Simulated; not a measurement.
# Bi4Cu4O12, PBE +U: a self-consistent calculation at fixed positions

Program: an electronic-structure code (development build), plane waves with its own PAW datasets. The cell is a known structure type with other elements put in, at an estimated volume. It was generated, and needn't be a real material.

## Input

Lengths are in Å, energies in eV and positions fractional. Keys for the starting density, mixing and convergence are left out.

```yaml
crystal:
  lattice:
    - [2.83737674, 4.91448135, 0.0]
    - [-2.83737674, 1.63816449, 4.7026092]
    - [5.67475348, -3.27631686, 4.7026092]
  atoms:
    - { symbol: Bi, position: [0.0, 0.0, 0.0], spin: 0.0 }
    - { symbol: Bi, position: [0.5, 0.5, 0.5], spin: 0.0 }
    - { symbol: Bi, position: [0.0, 0.0, 0.5], spin: 0.0 }
    - { symbol: Bi, position: [0.5, 0.5, 0.0], spin: 0.0 }
    - { symbol: Cu, position: [0.0, 0.44042, 0.22021], spin: 1.0 }
    - { symbol: Cu, position: [0.5, 0.94042, 0.72021], spin: 1.0 }
    - { symbol: Cu, position: [0.0, 0.44042, 0.72021], spin: 1.0 }
    - { symbol: Cu, position: [0.5, 0.94042, 0.22021], spin: 1.0 }
    - { symbol: O, position: [0.2325, 0.68926, 0.16623], spin: 0.0 }
    - { symbol: O, position: [0.7325, 0.18926, 0.66623], spin: 0.0 }
    - { symbol: O, position: [0.20535, 0.12711, 0.72838], spin: 0.0 }
    - { symbol: O, position: [0.70535, 0.62711, 0.22838], spin: 0.0 }
    - { symbol: O, position: [0.06215, 0.39461, 0.46088], spin: 0.0 }
    - { symbol: O, position: [0.56215, 0.89461, 0.96088], spin: 0.0 }
    - { symbol: O, position: [0.2675, 0.18926, 0.16623], spin: 0.0 }
    - { symbol: O, position: [0.7675, 0.68926, 0.66623], spin: 0.0 }
    - { symbol: O, position: [0.29465, 0.62711, 0.72838], spin: 0.0 }
    - { symbol: O, position: [0.79465, 0.12711, 0.22838], spin: 0.0 }
    - { symbol: O, position: [0.43785, 0.89461, 0.46088], spin: 0.0 }
    - { symbol: O, position: [0.93785, 0.39461, 0.96088], spin: 0.0 }
kpoints:
  mp_grid: { grid: [3, 3, 3], shift: [0.5, 0.5, 0.0] }
magnetization:
  spin_polarized: true
scf:
  occupations: { method: fermi_dirac, width: 0.0264 }
hamiltonian:
  pseudopotentials: { kind: paw }
  xc: pbe
  hubbard:
    projectors: all-electron-ortho-atomic
    sites: [{ species: Cu, l: d, u_eff: 2.89 }]
basis:
  ecutwfc: 420
```

## Result

- Free energy: -82877.9525 eV per cell, -4143.8976 eV per atom (its zero depends on the PAW datasets)
- Energy extrapolated to zero smearing: -82877.9507 eV per cell
- Valence electrons: 208
- k-points at the start of the run: 14 (the crystal's symmetry wasn't imposed)
- Spin: collinear

Electrons near each atom are the smooth valence density's integral over a sphere (radii in Å: Bi 1.40, Cu 1.40, O 0.95). The spheres may overlap, only waves up to 11 Å⁻¹ are summed, and the values aren't ionic charges. The spin moments are the program's own, from other spheres that don't overlap.

| Atom | Electrons | Spin moment, μB |
|---|---|---|
| Bi 1 | 12.58 | 0.00 |
| Bi 2 | 12.58 | 0.00 |
| Bi 3 | 12.58 | 0.00 |
| Bi 4 | 12.58 | 0.00 |
| Cu 5 | 18.81 | -0.55 |
| Cu 6 | 18.81 | -0.55 |
| Cu 7 | 18.81 | 0.55 |
| Cu 8 | 18.81 | 0.55 |
| O 9 | 5.56 | -0.05 |
| O 10 | 5.56 | -0.05 |
| O 11 | 5.56 | -0.05 |
| O 12 | 5.56 | -0.05 |
| O 13 | 5.56 | -0.05 |
| O 14 | 5.56 | -0.05 |
| O 15 | 5.56 | 0.05 |
| O 16 | 5.56 | 0.05 |
| O 17 | 5.56 | 0.05 |
| O 18 | 5.56 | 0.05 |
| O 19 | 5.56 | 0.05 |
| O 20 | 5.56 | 0.05 |

Long-wave Fourier components of the smooth valence density, as its integral over the cell times exp(-iG·r), in electrons:

| h k l | d, Å | Re | Im |
|---|---|---|---|
| 1 1 0 | 4.032 | -31.4 | -37.0 |
| 0 0 2 | 4.032 | -31.4 | -37.0 |
| 1 -1 0 | 4.032 | -31.4 | 37.0 |
| 0 2 0 | 2.865 | 62.4 | 26.1 |
| 1 1 2 | 2.865 | 62.4 | 26.1 |
| 1 -1 -2 | 2.865 | 62.4 | -26.1 |
| 1 1 -2 | 2.837 | 66.5 | 0.00 |
| 2 0 0 | 2.837 | 66.5 | 0.00 |
| 1 -1 2 | 2.837 | 66.5 | 0.00 |
| 2 1 1 | 2.429 | 17.3 | -13.4 |
| 1 2 -1 | 2.429 | -17.3 | 13.4 |
| 1 0 3 | 2.429 | -17.3 | 13.4 |
| 1 -2 1 | 2.429 | 17.3 | 13.4 |
| 1 0 -3 | 2.429 | 17.3 | 13.4 |

This state isn't known to be the ground state.
